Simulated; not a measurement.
# Eu2O2Cl2, a composed functional: a self-consistent calculation at fixed positions

Program: an electronic-structure code (development build), plane waves with its own PAW datasets. The cell is a known structure type with other elements put in, at an estimated volume. It was generated, and needn't be a real material.

## Input

Lengths are in Å, energies in eV and positions fractional. Keys for the starting density, mixing and convergence are left out.

```yaml
crystal:
  lattice:
    - [4.137529, 0.0, 0.0]
    - [0.0, 4.137529, 0.0]
    - [0.0, 0.0, 6.955461]
  atoms:
    - { symbol: Eu, position: [0.0, 0.5, 0.18], spin: 7.0 }
    - { symbol: Eu, position: [0.5, 0.0, 0.82], spin: -7.0 }
    - { symbol: O, position: [0.0, 0.0, 0.0] }
    - { symbol: O, position: [0.5, 0.5, 0.0] }
    - { symbol: Cl, position: [0.0, 0.5, 0.64] }
    - { symbol: Cl, position: [0.5, 0.0, 0.36] }
kpoints:
  mp_grid: { grid: [3, 3, 2], shift: [0, 0, 0] }
magnetization:
  spin_polarized: true
scf:
  occupations: { method: methfessel_paxton, width: 0.0319 }
hamiltonian:
  pseudopotentials: { kind: paw }
  xc: { preset: r2scan0, exx: 0.134 }
basis:
  ecutwfc: 500
```

## Result

The hybrid ran on the mesh above. Its free energy and density were then corrected to a 4×4×3 mesh, by adding the change that an r2SCAN run showed between the two meshes.

- Free energy: -20873.1760 eV per cell, -3478.8627 eV per atom (its zero depends on the PAW datasets)
- Valence electrons: 60
- k-points at the start of the run: 6
- Spin: collinear
- Total spin moment of the cell: about 0.0 μB

Electrons near each atom are the smooth valence density's integral over a sphere (radii in Å: Eu 1.40, O 0.95, Cl 1.28). The spheres may overlap, only waves up to 11 Å⁻¹ are summed, and the values aren't ionic charges. The spin moments are the program's own, from other spheres that don't overlap.

| Atom | Electrons | Spin moment, μB |
|---|---|---|
| Eu 1 | 14.46 | 6.00 |
| Eu 2 | 14.46 | -6.00 |
| O 3 | 5.68 | 0.00 |
| O 4 | 5.68 | 0.00 |
| Cl 5 | 6.24 | 0.01 |
| Cl 6 | 6.24 | -0.01 |

Long-wave Fourier components of the smooth valence density, as its integral over the cell times exp(-iG·r), in electrons:

| h k l | d, Å | Re | Im |
|---|---|---|---|
| 0 0 1 | 6.955 | 16.3 | 0.00 |
| 0 1 1 | 3.556 | 0.00 | 12.9 |
| 0 1 -1 | 3.556 | 0.00 | -12.9 |
| 1 0 1 | 3.556 | 0.00 | -12.9 |
| 1 0 -1 | 3.556 | 0.00 | 12.9 |
| 0 0 2 | 3.478 | -5.09 | 0.00 |
| 1 1 0 | 2.926 | -16.4 | 0.00 |
| 1 -1 0 | 2.926 | -16.4 | 0.00 |
| 1 1 1 | 2.697 | 5.00 | 0.00 |
| 1 1 -1 | 2.697 | 5.00 | 0.00 |
| 1 -1 1 | 2.697 | 5.00 | 0.00 |
| 1 -1 -1 | 2.697 | 5.00 | 0.00 |
| 0 1 2 | 2.662 | 0.00 | 18.8 |
| 0 1 -2 | 2.662 | 0.00 | -18.8 |

This state isn't known to be the ground state.
